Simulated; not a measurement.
# NH3, LDA: a self-consistent calculation at fixed positions

Program: an electronic-structure code (development build), plane waves with its own PAW datasets. The system is an isolated atom, molecule or cluster in a periodic box.

## Input

Lengths are in Å, energies in eV and positions fractional. Keys for the starting density, mixing and convergence are left out.

```yaml
crystal:
  lattice:
    - [10.172776, 0.0, 0.0]
    - [0.0, 10.547352, 0.0]
    - [0.0, 0.0, 10.757951]
  atoms:
    - { symbol: "N", position: [0.458354717, 0.477051247, 0.490197731] }
    - { symbol: H, position: [0.548714403, 0.435258729, 0.472631883] }
    - { symbol: H, position: [0.469405577, 0.564741271, 0.426738063] }
    - { symbol: H, position: [0.451285597, 0.513584537, 0.573261937] }
kpoints:
  mp_grid: { grid: [1, 1, 1], shift: [0.0, 0.0, 0.0] }
magnetization:
  spin_polarized: false
scf:
  occupations: { method: fermi_dirac }
  lower_state_search: "off"
hamiltonian:
  pseudopotentials: { kind: paw }
  xc: lda
basis:
  ecutwfc: 420
```

## Result

- Free energy: -421.0802 eV per cell, -105.2701 eV per atom (its zero depends on the PAW datasets)
- Energy extrapolated to zero smearing: -421.0802 eV per cell
- Valence electrons: 8
- k-points at the start of the run: 1
- Spin: not polarised

Electrons near each atom are the smooth valence density's integral over a sphere (radii in Å: N 1.02, H 0.66). The spheres may overlap, only waves up to 11 Å⁻¹ are summed, and the values aren't ionic charges.

| Atom | Electrons |
|---|---|
| N 1 | 5.31 |
| H 2 | 0.91 |
| H 3 | 0.74 |
| H 4 | 1.03 |

Long-wave Fourier components of the smooth valence density, as its integral over the cell times exp(-iG·r), in electrons:

| h k l | d, Å | Re | Im |
|---|---|---|---|
| 0 0 1 | 10.758 | -7.54 | -0.49 |
| 0 1 0 | 10.547 | -7.51 | -0.72 |
| 1 0 0 | 10.173 | -7.38 | -1.56 |
| 0 1 1 | 7.532 | 7.08 | 1.15 |
| 0 1 -1 | 7.532 | 7.09 | 0.29 |
| 1 0 1 | 7.391 | 6.92 | 1.92 |
| 1 0 -1 | 7.391 | 7.01 | 1.02 |
| 1 1 0 | 7.322 | 6.85 | 2.14 |
| 1 -1 0 | 7.322 | 7.02 | 0.83 |
| 1 1 1 | 6.053 | -6.41 | -2.46 |
| 1 1 -1 | 6.053 | -6.50 | -1.64 |
| 1 -1 1 | 6.053 | -6.59 | -1.13 |
| 1 -1 -1 | 6.053 | -6.67 | -0.36 |
| 0 0 2 | 5.379 | 6.34 | 0.85 |

This state isn't known to be the ground state.
